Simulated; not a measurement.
# Pd5ZnSe, PBEsol: a self-consistent calculation at fixed positions

Program: an electronic-structure code (development build), plane waves with its own PAW datasets. The cell is strained, with displaced atoms. It was generated, and needn't be a real material.

## Input

Lengths are in Å, energies in eV and positions fractional. Keys for the starting density, mixing and convergence are left out.

```yaml
crystal:
  lattice:
    - [4.087934, 0.031218, -0.022365]
    - [0.031218, 4.019869, -0.016381]
    - [-0.039282, -0.028771, 7.072383]
  atoms:
    - { symbol: Pd, position: [0.512813, 0.988916, 0.72262] }
    - { symbol: Pd, position: [0.012047, 0.49293, 0.729537] }
    - { symbol: Pd, position: [0.523697, 0.00539, 0.276594] }
    - { symbol: Pd, position: [0.999335, 0.509061, 0.285147] }
    - { symbol: Pd, position: [0.989345, 0.988004, 0.997402] }
    - { symbol: Zn, position: [0.509007, 0.480915, 0.004347] }
    - { symbol: Se, position: [0.009745, 0.010948, 0.498916] }
kpoints:
  mp_grid: { grid: [5, 5, 3], shift: [0.0, 0.5, 0.0] }
magnetization:
  spin_polarized: false
scf:
  occupations: { method: fermi_dirac }
  lower_state_search: "off"
hamiltonian:
  pseudopotentials: { kind: paw }
  xc: pbesol
basis:
  ecutwfc: 420
```

## Result

- Free energy: -43240.2344 eV per cell, -6177.1763 eV per atom (its zero depends on the PAW datasets)
- Energy extrapolated to zero smearing: -43240.1942 eV per cell
- Valence electrons: 118
- k-points at the start of the run: 38
- Spin: not polarised

Electrons near each atom are the smooth valence density's integral over a sphere (radii in Å: Pd 1.40, Zn 1.40, Se 1.40). The spheres may overlap, only waves up to 11 Å⁻¹ are summed, and the values aren't ionic charges.

| Atom | Electrons |
|---|---|
| Pd 1 | 17.27 |
| Pd 2 | 17.29 |
| Pd 3 | 17.30 |
| Pd 4 | 17.31 |
| Pd 5 | 17.23 |
| Zn 6 | 11.16 |
| Se 7 | 15.24 |

Long-wave Fourier components of the smooth valence density, as its integral over the cell times exp(-iG·r), in electrons:

| h k l | d, Å | Re | Im |
|---|---|---|---|
| 0 0 1 | 7.072 | 1.65 | 0.12 |
| 1 0 0 | 4.087 | 17.1 | 2.95 |
| 0 1 0 | 4.019 | 16.8 | -0.30 |
| 1 0 -1 | 3.556 | -9.97 | 1.27 |
| 0 0 2 | 3.536 | -15.0 | 2.23 |
| 1 0 1 | 3.522 | -6.12 | 2.19 |
| 0 1 -1 | 3.506 | -7.61 | 0.40 |
| 0 1 1 | 3.482 | -7.74 | 0.65 |
| 1 1 0 | 2.888 | -15.1 | 3.89 |
| 1 -1 0 | 2.844 | -14.6 | 2.15 |
| 1 0 -2 | 2.689 | 13.2 | -3.89 |
| 1 1 -1 | 2.686 | 13.6 | 3.25 |
| 0 1 -2 | 2.666 | 12.5 | -0.26 |
| 1 1 1 | 2.661 | 17.4 | 2.32 |

This state isn't known to be the ground state.
